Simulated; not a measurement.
# Cu4Cl4Sn4Pb, a composed functional: a self-consistent calculation at fixed positions

Program: an electronic-structure code (development build), plane waves with its own PAW datasets. The cell is a crystal's, with a point defect. It was generated, and needn't be a real material.

## Input

Lengths are in Å, energies in eV and positions fractional. Keys for the starting density, mixing and convergence are left out.

```yaml
crystal:
  lattice:
    - [6.367384, -0.005009, -0.110086]
    - [-0.003569, 4.554628, 0.009824]
    - [-0.182147, 0.022813, 10.583416]
  atoms:
    - { symbol: Cu, position: [0.398502, 0.246602, 0.524479] }
    - { symbol: Cu, position: [0.102113, 0.751263, 0.022956] }
    - { symbol: Cu, position: [0.903544, 0.237065, 0.976461] }
    - { symbol: Cu, position: [0.595326, 0.751184, 0.476535] }
    - { symbol: Cl, position: [0.390807, 0.261566, 0.866865] }
    - { symbol: Cl, position: [0.114518, 0.749577, 0.355585] }
    - { symbol: Cl, position: [0.901169, 0.264062, 0.645496] }
    - { symbol: Cl, position: [0.614544, 0.752231, 0.140988] }
    - { symbol: Sn, position: [0.206356, 0.243356, 0.083218] }
    - { symbol: Sn, position: [0.308969, 0.75201, 0.5824] }
    - { symbol: Sn, position: [0.700231, 0.23906, 0.41854] }
    - { symbol: Sn, position: [0.792394, 0.753314, 0.915346] }
    - { symbol: Pb, position: [0.904704, 0.969312, 0.240394] }
kpoints:
  mp_grid: { grid: [3, 4, 2], shift: [0.5, 0.5, 0.0] }
magnetization:
  spin_polarized: false
scf:
  occupations: { method: fermi_dirac }
  lower_state_search: "off"
hamiltonian:
  pseudopotentials: { kind: paw }
  xc: { exchange: r2scan, correlation: pbesol }
basis:
  ecutwfc: 500
```

## Result

- Free energy: -67009.7008 eV per cell, -5154.5924 eV per atom (its zero depends on the PAW datasets)
- Energy extrapolated to zero smearing: -67009.6377 eV per cell
- Valence electrons: 174
- k-points at the start of the run: 12
- Spin: not polarised

Electrons near each atom are the smooth valence density's integral over a sphere (radii in Å: Cu 1.40, Cl 1.28, Sn 1.40, Pb 1.40). The spheres may overlap, only waves up to 11 Å⁻¹ are summed, and the values aren't ionic charges.

| Atom | Electrons |
|---|---|
| Cu 1 | 18.86 |
| Cu 2 | 18.94 |
| Cu 3 | 18.93 |
| Cu 4 | 18.95 |
| Cl 5 | 6.19 |
| Cl 6 | 6.64 |
| Cl 7 | 6.16 |
| Cl 8 | 6.36 |
| Sn 9 | 12.54 |
| Sn 10 | 12.45 |
| Sn 11 | 12.55 |
| Sn 12 | 12.37 |
| Pb 13 | 12.68 |

Long-wave Fourier components of the smooth valence density, as its integral over the cell times exp(-iG·r), in electrons:

| h k l | d, Å | Re | Im |
|---|---|---|---|
| 0 0 1 | 10.579 | 1.18 | -12.8 |
| 1 0 0 | 6.364 | 8.20 | 5.50 |
| 1 0 -1 | 5.539 | 51.6 | 9.44 |
| 1 0 1 | 5.372 | 63.0 | -8.80 |
| 0 0 2 | 5.289 | 73.4 | -1.39 |
| 0 1 0 | 4.555 | 12.8 | 1.66 |
| 0 1 1 | 4.190 | 8.02 | -10.5 |
| 0 1 -1 | 4.177 | -5.03 | 10.3 |
| 1 0 -2 | 4.139 | 22.4 | -5.51 |
| 1 0 2 | 4.001 | -40.8 | -7.39 |
| 1 -1 0 | 3.706 | 9.43 | 5.85 |
| 1 1 0 | 3.701 | 6.38 | 5.76 |
| 0 0 3 | 3.526 | -1.56 | 9.35 |
| 1 -1 -1 | 3.524 | 1.31 | 7.25 |

This state isn't known to be the ground state.
